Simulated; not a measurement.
# S4Cl4Zn6, a composed functional: a self-consistent calculation at fixed positions

Program: an electronic-structure code (development build), plane waves with its own PAW datasets. The cell is a known structure type with other elements put in, at an estimated volume, with no exact symmetry. It was generated, and needn't be a real material.

## Input

Lengths are in Å, energies in eV and positions fractional. Keys for the starting density, mixing and convergence are left out.

```yaml
crystal:
  lattice:
    - [-4.15207548, 4.14708115, 4.16425381]
    - [4.11496127, -4.13123779, 4.11129525]
    - [4.17810719, 4.15726851, -4.14841045]
  atoms:
    - { symbol: S, position: [0.562619, 0.567398, 0.580821] }
    - { symbol: S, position: [0.487533, 0.987461, 0.955851] }
    - { symbol: S, position: [0.947372, 0.492644, 0.00642] }
    - { symbol: S, position: [0.992115, 0.948643, 0.500094] }
    - { symbol: Cl, position: [0.030976, 0.036439, 0.038931] }
    - { symbol: Cl, position: [0.493894, 0.992316, 0.481929] }
    - { symbol: Cl, position: [0.461093, 0.501136, 0.0004] }
    - { symbol: Cl, position: [0.007121, 0.479052, 0.510814] }
    - { symbol: Zn, position: [0.241538, 0.547105, 0.30162] }
    - { symbol: Zn, position: [0.736203, 0.923185, 0.185792] }
    - { symbol: Zn, position: [0.303558, 0.246265, 0.557242] }
    - { symbol: Zn, position: [0.198795, 0.756515, 0.952078] }
    - { symbol: Zn, position: [0.563719, 0.292453, 0.262587] }
    - { symbol: Zn, position: [0.962045, 0.229846, 0.7678] }
kpoints:
  mp_grid: { grid: [3, 3, 3], shift: [0.5, 0.0, 0.0] }
magnetization:
  spin_polarized: false
scf:
  occupations: { method: fermi_dirac }
  lower_state_search: "off"
hamiltonian:
  pseudopotentials: { kind: paw }
  xc: { exchange: slater, correlation: lda }
basis:
  ecutwfc: 420
```

## Result

- Free energy: -27141.5263 eV per cell, -1938.6805 eV per atom (its zero depends on the PAW datasets)
- Energy extrapolated to zero smearing: -27141.5263 eV per cell
- Valence electrons: 124
- k-points at the start of the run: 14
- Spin: not polarised

Electrons near each atom are the smooth valence density's integral over a sphere (radii in Å: S 1.32, Cl 1.28, Zn 1.40). The spheres may overlap, only waves up to 11 Å⁻¹ are summed, and the values aren't ionic charges.

| Atom | Electrons |
|---|---|
| S 1 | 5.20 |
| S 2 | 5.39 |
| S 3 | 5.38 |
| S 4 | 5.27 |
| Cl 5 | 6.15 |
| Cl 6 | 6.16 |
| Cl 7 | 6.17 |
| Cl 8 | 6.16 |
| Zn 9 | 11.19 |
| Zn 10 | 11.26 |
| Zn 11 | 11.20 |
| Zn 12 | 11.31 |
| Zn 13 | 11.11 |
| Zn 14 | 11.29 |

Long-wave Fourier components of the smooth valence density, as its integral over the cell times exp(-iG·r), in electrons:

| h k l | d, Å | Re | Im |
|---|---|---|---|
| 0 0 1 | 5.886 | 1.57 | -11.2 |
| 1 0 -1 | 5.884 | -0.02 | -11.5 |
| 1 0 0 | 5.873 | 0.20 | -13.3 |
| 0 1 -1 | 5.850 | -0.79 | 14.5 |
| 1 -1 0 | 5.849 | -2.18 | 12.5 |
| 0 1 0 | 5.832 | -1.43 | -10.9 |
| 1 -1 1 | 4.152 | -10.5 | 3.13 |
| 1 -1 -1 | 4.146 | -10.1 | 2.25 |
| 1 1 -1 | 4.138 | -12.1 | -1.66 |
| 1 0 -2 | 3.400 | -9.37 | -20.6 |
| 0 1 -2 | 3.395 | 9.14 | 20.4 |
| 1 0 1 | 3.394 | 11.7 | 18.5 |
| 2 0 -1 | 3.393 | 11.5 | -19.5 |
| 1 1 -2 | 3.391 | -7.30 | -21.1 |

This state isn't known to be the ground state.
